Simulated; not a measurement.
# Se6Cl2Os2Bi4, r2SCAN: a self-consistent calculation at fixed positions

Program: an electronic-structure code (development build), plane waves with its own PAW datasets. The cell is a known structure type with other elements put in, at an estimated volume. It was generated, and needn't be a real material.

## Input

Lengths are in Å, energies in eV and positions fractional. Keys for the starting density, mixing and convergence are left out.

```yaml
crystal:
  lattice:
    - [7.84890968, 0.0, 0.0]
    - [0.0, 4.04237778, 0.0]
    - [-2.68315633, 0.0, 10.62710304]
  atoms:
    - { symbol: Se, position: [0.04734, 0.25, 0.1522] }
    - { symbol: Se, position: [0.95266, 0.75, 0.8478] }
    - { symbol: Se, position: [0.20156, 0.25, 0.66381] }
    - { symbol: Se, position: [0.79844, 0.75, 0.33619] }
    - { symbol: Cl, position: [0.5955, 0.25, 0.8998] }
    - { symbol: Cl, position: [0.4045, 0.75, 0.1002] }
    - { symbol: Os, position: [0.04709, 0.25, 0.41366] }
    - { symbol: Os, position: [0.95291, 0.75, 0.58634] }
    - { symbol: Se, position: [0.69322, 0.25, 0.587] }
    - { symbol: Se, position: [0.30678, 0.75, 0.413] }
    - { symbol: Bi, position: [0.53023, 0.25, 0.3434] }
    - { symbol: Bi, position: [0.46977, 0.75, 0.6566] }
    - { symbol: Bi, position: [0.18924, 0.25, 0.93262] }
    - { symbol: Bi, position: [0.81076, 0.75, 0.06738] }
kpoints:
  mp_grid: { grid: [3, 5, 2], shift: [0.5, 0.5, 0.0] }
magnetization:
  spin_polarized: false
scf:
  occupations: { method: gaussian, width: 0.2706 }
  lower_state_search: "off"
hamiltonian:
  pseudopotentials: { kind: paw }
  xc: r2scan
basis:
  ecutwfc: 500
```

## Result

- Free energy: -107475.0397 eV per cell, -7676.7886 eV per atom (its zero depends on the PAW datasets)
- Energy extrapolated to zero smearing: -107474.8775 eV per cell
- Valence electrons: 202
- k-points at the start of the run: 12
- Spin: not polarised

Electrons near each atom are the smooth valence density's integral over a sphere (radii in Å: Se 1.40, Cl 1.28, Os 1.40, Bi 1.40). The spheres may overlap, only waves up to 11 Å⁻¹ are summed, and the values aren't ionic charges.

| Atom | Electrons |
|---|---|
| Se 1 | 15.05 |
| Se 2 | 15.05 |
| Se 3 | 15.03 |
| Se 4 | 15.03 |
| Cl 5 | 6.21 |
| Cl 6 | 6.21 |
| Os 7 | 14.45 |
| Os 8 | 14.45 |
| Se 9 | 15.06 |
| Se 10 | 15.06 |
| Bi 11 | 12.74 |
| Bi 12 | 12.74 |
| Bi 13 | 12.68 |
| Bi 14 | 12.68 |

Long-wave Fourier components of the smooth valence density, as its integral over the cell times exp(-iG·r), in electrons:

| h k l | d, Å | Re | Im |
|---|---|---|---|
| 0 0 1 | 10.627 | -29.8 | 0.00 |
| 1 0 0 | 7.610 | 28.2 | 0.00 |
| 1 0 -1 | 7.059 | 3.50 | 0.00 |
| 1 0 1 | 5.575 | 18.7 | 0.00 |
| 0 0 2 | 5.314 | 12.7 | 0.00 |
| 1 0 -2 | 4.964 | 1.35 | 0.00 |
| 1 0 2 | 3.929 | 8.36 | 0.00 |
| 2 0 -1 | 3.898 | -5.18 | 0.00 |
| 2 0 0 | 3.805 | 7.26 | 0.00 |
| 0 1 1 | 3.778 | -0.37 | 0.00 |
| 0 1 -1 | 3.778 | 0.37 | 0.00 |
| 1 1 0 | 3.570 | -22.3 | 0.00 |
| 1 -1 0 | 3.570 | 22.3 | 0.00 |
| 1 0 -3 | 3.562 | -11.0 | 0.00 |

This state isn't known to be the ground state.
